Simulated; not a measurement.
# Ba2Hg, PBE: a self-consistent calculation at fixed positions

Program: an electronic-structure code (development build), plane waves with its own PAW datasets. The cell is strained, with displaced atoms. It was generated, and needn't be a real material.

## Input

Lengths are in Å, energies in eV and positions fractional. Keys for the starting density, mixing and convergence are left out.

```yaml
crystal:
  lattice:
    - [0.020757, 4.151595, -0.012369]
    - [4.210876, 0.020757, -0.003234]
    - [2.121665, 2.108544, -7.585376]
  atoms:
    - { symbol: Ba, position: [0.363918, 0.358771, 0.257672] }
    - { symbol: Ba, position: [0.635008, 0.625671, 0.7404] }
    - { symbol: Hg, position: [0.995678, 0.000607, 0.996189] }
kpoints:
  mp_grid: { grid: [5, 5, 3], shift: [0.0, 0.0, 0.5] }
magnetization:
  spin_polarized: false
scf:
  occupations: { method: fermi_dirac }
  lower_state_search: "off"
hamiltonian:
  pseudopotentials: { kind: paw }
  xc: pbe
basis:
  ecutwfc: 420
```

## Result

- Free energy: -25713.7310 eV per cell, -8571.2437 eV per atom (its zero depends on the PAW datasets)
- Energy extrapolated to zero smearing: -25713.6782 eV per cell
- Valence electrons: 40
- k-points at the start of the run: 38
- Spin: not polarised

Electrons near each atom are the smooth valence density's integral over a sphere (radii in Å: Ba 1.40, Hg 1.40). The spheres may overlap, only waves up to 11 Å⁻¹ are summed, and the values aren't ionic charges.

| Atom | Electrons |
|---|---|
| Ba 1 | 7.35 |
| Ba 2 | 7.35 |
| Hg 3 | 18.59 |

Long-wave Fourier components of the smooth valence density, as its integral over the cell times exp(-iG·r), in electrons:

| h k l | d, Å | Re | Im |
|---|---|---|---|
| 0 0 1 | 7.577 | 17.6 | 0.44 |
| 0 1 1 | 4.059 | 7.97 | -0.10 |
| 0 1 0 | 4.056 | 8.35 | -0.40 |
| 1 0 1 | 4.010 | 7.85 | 0.71 |
| 1 0 0 | 3.998 | 8.44 | 0.39 |
| 0 0 2 | 3.789 | 5.14 | 0.59 |
| 0 1 2 | 3.237 | 18.9 | 0.93 |
| 0 1 -1 | 3.232 | 19.2 | -0.12 |
| 1 0 2 | 3.217 | 18.7 | 1.08 |
| 1 0 -1 | 3.198 | 19.0 | 0.03 |
| 1 1 1 | 2.971 | 19.1 | 0.98 |
| 1 -1 0 | 2.942 | 18.9 | 0.08 |
| 1 1 2 | 2.771 | 11.5 | 0.82 |
| 1 1 0 | 2.761 | 10.7 | 0.23 |

This state isn't known to be the ground state.
